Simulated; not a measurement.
# BrH3Ba2, r2SCAN: a self-consistent calculation at fixed positions

Program: an electronic-structure code (development build), plane waves with its own PAW datasets. The cell is strained, with displaced atoms. It was generated, and needn't be a real material.

## Input

Lengths are in Å, energies in eV and positions fractional. Keys for the starting density, mixing and convergence are left out.

```yaml
crystal:
  lattice:
    - [2.148564, 3.663085, -0.034306]
    - [-2.192881, 3.688671, -0.025844]
    - [-0.014351, -0.05889, 7.244302]
  atoms:
    - { symbol: Br, position: [0.977867, 0.008365, 0.502026] }
    - { symbol: H, position: [0.312863, 0.365955, 0.118655] }
    - { symbol: H, position: [0.652821, 0.632183, 0.865492] }
    - { symbol: H, position: [0.054321, 0.998014, 0.996407] }
    - { symbol: Ba, position: [0.391059, 0.322802, 0.791231] }
    - { symbol: Ba, position: [0.611584, 0.695604, 0.201635] }
kpoints:
  mp_grid: { grid: [5, 5, 3], shift: [0.5, 0.0, 0.0] }
magnetization:
  spin_polarized: false
scf:
  occupations: { method: fermi_dirac, width: 0.011 }
  lower_state_search: "off"
hamiltonian:
  pseudopotentials: { kind: paw }
  xc: r2scan
basis:
  ecutwfc: 500
```

## Result

- Free energy: -14775.7186 eV per cell, -2462.6198 eV per atom (its zero depends on the PAW datasets)
- Energy extrapolated to zero smearing: -14775.7186 eV per cell
- Valence electrons: 30
- k-points at the start of the run: 38
- Spin: not polarised

Electrons near each atom are the smooth valence density's integral over a sphere (radii in Å: Br 1.40, H 0.66, Ba 1.40). The spheres may overlap, only waves up to 11 Å⁻¹ are summed, and the values aren't ionic charges.

| Atom | Electrons |
|---|---|
| Br 1 | 6.20 |
| H 2 | 0.69 |
| H 3 | 0.70 |
| H 4 | 0.62 |
| Ba 5 | 7.44 |
| Ba 6 | 7.41 |

Long-wave Fourier components of the smooth valence density, as the integral over the cell of the density times exp(-iG·r), in electrons:

| h k l | d, Å | Re | Im |
|---|---|---|---|
| 0 0 1 | 7.244 | 0.95 | 0.28 |
| 0 1 0 | 3.758 | -0.05 | 0.01 |
| 1 0 0 | 3.719 | -3.40 | 0.21 |
| 1 1 0 | 3.675 | 1.43 | 0.16 |
| 0 0 2 | 3.622 | -3.13 | -0.41 |
| 0 1 -1 | 3.342 | -10.6 | 0.78 |
| 0 1 1 | 3.329 | 1.99 | -0.05 |
| 1 0 -1 | 3.324 | -8.80 | -0.60 |
| 1 1 -1 | 3.299 | 2.54 | -1.32 |
| 1 0 1 | 3.292 | -0.99 | -0.93 |
| 1 1 1 | 3.256 | -9.62 | -0.06 |
| 0 1 -2 | 2.614 | 3.28 | -0.10 |
| 1 0 -2 | 2.610 | 5.78 | 0.01 |
| 0 1 2 | 2.601 | 5.83 | -0.28 |

This state isn't known to be the ground state.
